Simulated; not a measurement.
# Zn2La, a composed functional: a self-consistent calculation at fixed positions

Program: an electronic-structure code (development build), plane waves with its own PAW datasets. The cell is a known structure type with other elements put in, then strained and with its atoms displaced. It was generated, and needn't be a real material.

## Input

Lengths are in Å, energies in eV and positions fractional. Keys for the starting density, mixing and convergence are left out.

```yaml
crystal:
  lattice:
    - [4.456742, 0.001651, -0.009313]
    - [-2.226941, 3.939694, 0.017042]
    - [-0.008158, 0.012527, 3.885291]
  atoms:
    - { symbol: Zn, position: [0.314251, 0.650384, 0.513644] }
    - { symbol: Zn, position: [0.663111, 0.337142, 0.503309] }
    - { symbol: La, position: [0.006095, 0.995411, 0.996826] }
kpoints:
  mp_grid: { grid: [5, 5, 5], shift: [0.0, 0.0, 0.0] }
magnetization:
  spin_polarized: false
scf:
  occupations: { method: tetrahedron }
  lower_state_search: "off"
hamiltonian:
  pseudopotentials: { kind: paw }
  xc:
    exchange: { pbe: { weight: 1.0, kappa: 0.508, mu: 0.2791 } }
    correlation: lyp
basis:
  ecutwfc: 420
```

## Result

- Free energy: -12960.5381 eV per cell, -4320.1794 eV per atom (its zero depends on the PAW datasets)
- Valence electrons: 35
- k-points at the start of the run: 63
- Spin: not polarised

Electrons near each atom are the smooth valence density's integral over a sphere (radii in Å: Zn 1.40, La 1.40). The spheres may overlap, only waves up to 11 Å⁻¹ are summed, and the values aren't ionic charges.

| Atom | Electrons |
|---|---|
| Zn 1 | 11.38 |
| Zn 2 | 11.38 |
| La 3 | 8.26 |

Long-wave Fourier components of the smooth valence density, as its integral over the cell times exp(-iG·r), in electrons:

| h k l | d, Å | Re | Im |
|---|---|---|---|
| 0 1 0 | 3.941 | -4.83 | -0.25 |
| 0 0 1 | 3.885 | -13.5 | 1.15 |
| 1 0 0 | 3.881 | -3.00 | -0.86 |
| 1 -1 0 | 3.878 | -3.61 | -0.70 |
| 0 1 1 | 2.775 | 12.0 | 0.05 |
| 0 1 -1 | 2.758 | 12.7 | 0.90 |
| 1 -1 -1 | 2.754 | 11.7 | 0.42 |
| 1 0 -1 | 2.746 | 10.2 | 0.67 |
| 1 0 1 | 2.745 | 11.2 | 0.09 |
| 1 -1 1 | 2.736 | 10.7 | -0.30 |
| 1 1 0 | 2.264 | 15.9 | 1.50 |
| 1 -2 0 | 2.262 | 16.0 | -0.31 |
| 2 -1 0 | 2.228 | 15.7 | 1.19 |
| 0 2 0 | 1.970 | -3.44 | -0.30 |

This state isn't known to be the ground state.
